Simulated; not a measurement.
# Au6Ga2Sr2, a composed functional: a self-consistent calculation at fixed positions

Program: an electronic-structure code (development build), plane waves with its own PAW datasets. The cell is a known structure type with other elements put in, at an estimated volume, with no exact symmetry. It was generated, and needn't be a real material.

## Input

Lengths are in Å, energies in eV and positions fractional. Keys for the starting density, mixing and convergence are left out.

```yaml
crystal:
  lattice:
    - [6.32910824, 0.18727482, -0.01404364]
    - [0.18727482, 6.31882802, -0.20984235]
    - [-0.0122983, -0.18376416, 5.5794425]
  atoms:
    - { symbol: Au, position: [0.983623, 0.501147, 0.496766] }
    - { symbol: Au, position: [0.967241, 0.017035, 0.513669] }
    - { symbol: Au, position: [0.501321, 0.03698, 0.492192] }
    - { symbol: Au, position: [0.477397, 0.519061, 0.474069] }
    - { symbol: Au, position: [0.252896, 0.256383, 0.833712] }
    - { symbol: Au, position: [0.736456, 0.729418, 0.174106] }
    - { symbol: Ga, position: [0.239378, 0.223714, 0.271145] }
    - { symbol: Ga, position: [0.710574, 0.785813, 0.738764] }
    - { symbol: Sr, position: [0.267064, 0.728169, 0.000247] }
    - { symbol: Sr, position: [0.771566, 0.256496, 0.986084] }
kpoints:
  mp_grid: { grid: [3, 3, 3], shift: [0.0, 0.5, 0.5] }
magnetization:
  spin_polarized: false
scf:
  occupations: { method: fermi_dirac }
  lower_state_search: "off"
hamiltonian:
  pseudopotentials: { kind: paw }
  xc: { exchange: r2scan, correlation: pbe }
basis:
  ecutwfc: 500
```

## Result

- Free energy: -93663.9001 eV per cell, -9366.3900 eV per atom (its zero depends on the PAW datasets)
- Energy extrapolated to zero smearing: -93663.8590 eV per cell
- Valence electrons: 160
- k-points at the start of the run: 14
- Spin: not polarised

Electrons near each atom are the smooth valence density's integral over a sphere (radii in Å: Au 1.40, Ga 1.40, Sr 1.40). The spheres may overlap, only waves up to 11 Å⁻¹ are summed, and the values aren't ionic charges.

| Atom | Electrons |
|---|---|
| Au 1 | 17.87 |
| Au 2 | 17.87 |
| Au 3 | 18.00 |
| Au 4 | 17.86 |
| Au 5 | 17.94 |
| Au 6 | 17.95 |
| Ga 7 | 12.39 |
| Ga 8 | 12.27 |
| Sr 9 | 8.01 |
| Sr 10 | 8.02 |

Long-wave Fourier components of the smooth valence density, as its integral over the cell times exp(-iG·r), in electrons:

| h k l | d, Å | Re | Im |
|---|---|---|---|
| 1 0 0 | 6.321 | -3.90 | 2.53 |
| 0 1 0 | 6.300 | -0.16 | -3.91 |
| 0 0 1 | 5.570 | -36.7 | -2.06 |
| 1 1 0 | 4.600 | -38.0 | -2.09 |
| 1 -1 0 | 4.336 | 36.5 | 9.22 |
| 0 1 -1 | 4.317 | -8.45 | -2.03 |
| 1 0 -1 | 4.182 | -4.23 | -4.28 |
| 1 0 1 | 4.176 | 3.46 | -0.86 |
| 0 1 1 | 4.043 | 3.16 | 7.92 |
| 1 1 -1 | 3.636 | 5.00 | -5.10 |
| 1 -1 1 | 3.498 | -5.01 | -3.32 |
| 1 1 1 | 3.464 | -5.40 | -4.75 |
| 1 -1 -1 | 3.350 | 7.45 | 0.29 |
| 2 0 0 | 3.160 | -3.90 | 5.72 |

This state isn't known to be the ground state.
